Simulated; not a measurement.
# O12Fe4B4, PBE +U: a self-consistent calculation at fixed positions

Program: an electronic-structure code (development build), plane waves with its own PAW datasets. The cell is a known structure type with other elements put in, at an estimated volume. It was generated, and needn't be a real material.

## Input

Lengths are in Å, energies in eV and positions fractional. Keys for the starting density, mixing and convergence are left out.

```yaml
crystal:
  lattice:
    - [0.0, 7.89047046, 0.0]
    - [4.5555697, 0.0, 0.0]
    - [-2.27778485, 1.31507541, 4.76846925]
  atoms:
    - { symbol: O, position: [0.22485, 0.72485, 0.75] }
    - { symbol: O, position: [0.72485, 0.22485, 0.75] }
    - { symbol: O, position: [0.375, 0.1753, 0.75] }
    - { symbol: O, position: [0.875, 0.6753, 0.75] }
    - { symbol: O, position: [0.02515, 0.22485, 0.75] }
    - { symbol: O, position: [0.52515, 0.72485, 0.75] }
    - { symbol: O, position: [0.27515, 0.77515, 0.25] }
    - { symbol: O, position: [0.77515, 0.27515, 0.25] }
    - { symbol: O, position: [0.125, 0.3247, 0.25] }
    - { symbol: O, position: [0.625, 0.8247, 0.25] }
    - { symbol: O, position: [0.47485, 0.27515, 0.25] }
    - { symbol: O, position: [0.97485, 0.77515, 0.25] }
    - { symbol: Fe, position: [0.0, 0.0, 0.0], spin: 4.0 }
    - { symbol: Fe, position: [0.5, 0.5, 0.0], spin: 4.0 }
    - { symbol: Fe, position: [0.25, 0.25, 0.5], spin: 4.0 }
    - { symbol: Fe, position: [0.75, 0.75, 0.5], spin: 4.0 }
    - { symbol: B, position: [0.375, 0.875, 0.75] }
    - { symbol: B, position: [0.875, 0.375, 0.75] }
    - { symbol: B, position: [0.125, 0.625, 0.25] }
    - { symbol: B, position: [0.625, 0.125, 0.25] }
kpoints:
  mp_grid: { grid: [3, 5, 4], shift: [0.5, 0.5, 0.5] }
magnetization:
  spin_polarized: true
scf:
  occupations: { method: fermi_dirac }
hamiltonian:
  pseudopotentials: { kind: paw }
  xc: pbe
  hubbard:
    projectors: all-electron-ortho-atomic
    sites: [{ species: Fe, l: d, u_eff: 3.44 }]
basis:
  ecutwfc: 420
```

## Result

- Free energy: -25354.9259 eV per cell, -1267.7463 eV per atom (its zero depends on the PAW datasets)
- Energy extrapolated to zero smearing: -25354.9258 eV per cell
- Valence electrons: 148
- k-points at the start of the run: 30
- Spin: collinear
- Total spin moment of the cell: about 0.0 μB

Electrons near each atom are the smooth valence density's integral over a sphere (radii in Å: O 0.95, Fe 1.40, B 1.15). The spheres may overlap, only waves up to 11 Å⁻¹ are summed, and the values aren't ionic charges. The spin moments are the program's own, from other spheres that don't overlap.

| Atom | Electrons | Spin moment, μB |
|---|---|---|
| O 1 | 5.94 | 0.00 |
| O 2 | 5.94 | 0.00 |
| O 3 | 5.94 | 0.00 |
| O 4 | 5.94 | 0.00 |
| O 5 | 5.94 | 0.00 |
| O 6 | 5.94 | 0.00 |
| O 7 | 5.94 | 0.00 |
| O 8 | 5.94 | 0.00 |
| O 9 | 5.94 | 0.00 |
| O 10 | 5.94 | 0.00 |
| O 11 | 5.94 | 0.00 |
| O 12 | 5.94 | 0.00 |
| Fe 13 | 15.88 | -3.89 |
| Fe 14 | 15.88 | -3.89 |
| Fe 15 | 15.88 | 3.89 |
| Fe 16 | 15.88 | 3.89 |
| B 17 | 5.46 | 0.00 |
| B 18 | 5.46 | 0.00 |
| B 19 | 5.46 | 0.00 |
| B 20 | 5.46 | 0.00 |

Long-wave Fourier components of the smooth valence density, as its integral over the cell times exp(-iG·r), in electrons:

| h k l | d, Å | Re | Im |
|---|---|---|---|
| 1 1 -1 | 3.455 | 34.7 | 0.00 |
| 1 -1 0 | 3.455 | 34.7 | 0.00 |
| 2 0 1 | 3.455 | 34.7 | 0.00 |
| 2 0 -1 | 2.650 | 51.4 | 0.00 |
| 1 1 1 | 2.650 | 51.4 | 0.00 |
| 1 -1 2 | 2.650 | 51.4 | 0.00 |
| 0 0 2 | 2.384 | -9.97 | 0.00 |
| 0 2 -1 | 2.278 | 19.4 | 0.00 |
| 3 1 0 | 2.278 | 19.4 | 0.00 |
| 3 -1 1 | 2.278 | 19.4 | 0.00 |
| 0 2 0 | 2.055 | -31.7 | 0.00 |
| 0 2 -2 | 2.055 | 31.7 | 0.00 |
| 3 1 -1 | 2.055 | -31.7 | 0.00 |
| 3 -1 0 | 2.055 | 31.7 | 0.00 |

This state isn't known to be the ground state.
